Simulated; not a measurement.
# LaDy2, r2SCAN +U: a self-consistent calculation at fixed positions

Program: an electronic-structure code (development build), plane waves with its own PAW datasets. The cell is a known structure type with other elements put in, at an estimated volume. It was generated, and needn't be a real material.

## Input

Lengths are in Å, energies in eV and positions fractional. Keys for the starting density, mixing and convergence are left out.

```yaml
crystal:
  lattice:
    - [0.0, 4.10066768, 0.0]
    - [4.10066768, 0.0, 0.0]
    - [2.05033384, 2.05033384, -5.02190625]
  atoms:
    - { symbol: La, position: [0.0, 0.0, 0.0], spin: 0.0 }
    - { symbol: Dy, position: [0.325, 0.325, 0.35], spin: 5.0 }
    - { symbol: Dy, position: [0.675, 0.675, 0.65], spin: 5.0 }
kpoints:
  mp_grid: { grid: [5, 5, 4], shift: [0.5, 0.5, 0.5] }
magnetization:
  spin_polarized: true
scf:
  occupations: { method: fermi_dirac }
hamiltonian:
  pseudopotentials: { kind: paw }
  xc: r2scan
  hubbard:
    projectors: all-electron-ortho-atomic
    sites: [{ species: Dy, l: f, u_eff: 6.46 }]
basis:
  ecutwfc: 500
```

## Result

- Free energy: -27499.6510 eV per cell, -9166.5503 eV per atom (its zero depends on the PAW datasets)
- Energy extrapolated to zero smearing: -27499.5833 eV per cell
- Valence electrons: 51
- k-points at the start of the run: 30
- Spin: collinear
- Total spin moment of the cell: about 11.4 μB

Electrons near each atom are the smooth valence density's integral over a sphere (radii in Å: La 1.40, Dy 1.40). The spheres may overlap, only waves up to 11 Å⁻¹ are summed, and the values aren't ionic charges. The spin moments are the program's own, from other spheres that don't overlap.

| Atom | Electrons | Spin moment, μB |
|---|---|---|
| La 1 | 8.41 | 0.13 |
| Dy 2 | 17.89 | 5.36 |
| Dy 3 | 17.89 | 5.36 |

Long-wave Fourier components of the smooth valence density, as its integral over the cell times exp(-iG·r), in electrons:

| h k l | d, Å | Re | Im |
|---|---|---|---|
| 0 0 1 | 5.022 | -12.0 | 0.00 |
| 0 1 0 | 3.796 | -7.52 | 0.00 |
| 0 1 1 | 3.796 | -7.53 | 0.00 |
| 1 0 0 | 3.796 | -7.52 | 0.00 |
| 1 0 1 | 3.796 | -7.53 | 0.00 |
| 1 1 1 | 2.900 | 27.9 | 0.00 |
| 1 -1 0 | 2.900 | 27.9 | 0.00 |
| 0 1 2 | 2.593 | 24.9 | 0.00 |
| 0 1 -1 | 2.593 | 24.8 | 0.00 |
| 1 0 2 | 2.593 | 24.9 | 0.00 |
| 1 0 -1 | 2.593 | 24.8 | 0.00 |
| 1 1 0 | 2.511 | -9.86 | 0.00 |
| 1 1 2 | 2.511 | -9.89 | 0.00 |
| 1 -1 1 | 2.511 | -9.87 | 0.00 |

This state isn't known to be the ground state. An open f shell has many self-consistent states, and a run often ends in a higher one.
